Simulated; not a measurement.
# O4I2Bi2Ba2, r2SCAN: a self-consistent calculation at fixed positions

Program: an electronic-structure code (development build), plane waves with its own PAW datasets. The cell is strained, with displaced atoms. It was generated, and needn't be a real material.

## Input

Lengths are in Å, energies in eV and positions fractional. Keys for the starting density, mixing and convergence are left out.

```yaml
crystal:
  lattice:
    - [6.086097, 0.060861, 0.055968]
    - [2.972509, -7.007575, 0.092347]
    - [-0.053859, 0.053439, -5.987845]
  atoms:
    - { symbol: O, position: [0.266447, 0.983104, 0.973547] }
    - { symbol: O, position: [0.71146, 0.988093, 0.513741] }
    - { symbol: O, position: [0.738035, 0.987762, 0.952523] }
    - { symbol: O, position: [0.252239, 0.99574, 0.479261] }
    - { symbol: I, position: [0.718092, 0.49441, 0.738857] }
    - { symbol: I, position: [0.227803, 0.536178, 0.253696] }
    - { symbol: Bi, position: [0.04763, 0.901539, 0.767272] }
    - { symbol: Bi, position: [0.916753, 0.135737, 0.191959] }
    - { symbol: Ba, position: [0.394465, 0.211011, 0.717405] }
    - { symbol: Ba, position: [0.591583, 0.7955, 0.236959] }
kpoints:
  mp_grid: { grid: [3, 3, 3], shift: [0.0, 0.5, 0.0] }
magnetization:
  spin_polarized: false
scf:
  occupations: { method: fermi_dirac }
  lower_state_search: "off"
hamiltonian:
  pseudopotentials: { kind: paw }
  xc: r2scan
basis:
  ecutwfc: 500
```

## Result

- Free energy: -54087.4414 eV per cell, -5408.7441 eV per atom (its zero depends on the PAW datasets)
- Energy extrapolated to zero smearing: -54087.4413 eV per cell
- Valence electrons: 108
- k-points at the start of the run: 14
- Spin: not polarised

Electrons near each atom are the smooth valence density's integral over a sphere (radii in Å: O 0.95, I 1.40, Bi 1.40, Ba 1.40). The spheres may overlap, only waves up to 11 Å⁻¹ are summed, and the values aren't ionic charges.

| Atom | Electrons |
|---|---|
| O 1 | 5.69 |
| O 2 | 5.61 |
| O 3 | 5.69 |
| O 4 | 5.58 |
| I 5 | 15.14 |
| I 6 | 15.14 |
| Bi 7 | 12.88 |
| Bi 8 | 12.51 |
| Ba 9 | 7.46 |
| Ba 10 | 7.44 |

Long-wave Fourier components of the smooth valence density, as the integral over the cell of the density times exp(-iG·r), in electrons:

| h k l | d, Å | Re | Im |
|---|---|---|---|
| 0 1 0 | 7.036 | 16.1 | 2.34 |
| 0 0 1 | 5.986 | 2.97 | 3.00 |
| 1 0 0 | 5.626 | 6.96 | 1.56 |
| 1 1 0 | 5.544 | 13.8 | -0.29 |
| 0 1 -1 | 4.601 | 3.26 | -3.97 |
| 0 1 1 | 4.519 | 4.83 | 3.56 |
| 1 0 -1 | 4.120 | 18.0 | 4.56 |
| 1 1 -1 | 4.117 | -4.55 | -3.28 |
| 1 0 1 | 4.080 | -7.67 | -0.97 |
| 1 1 1 | 4.020 | 15.5 | 0.79 |
| 1 -1 0 | 3.752 | 6.46 | 1.31 |
| 1 2 0 | 3.679 | 3.68 | -1.36 |
| 0 2 0 | 3.518 | 35.4 | -1.45 |
| 1 -1 1 | 3.184 | 41.1 | 13.0 |

This state isn't known to be the ground state.
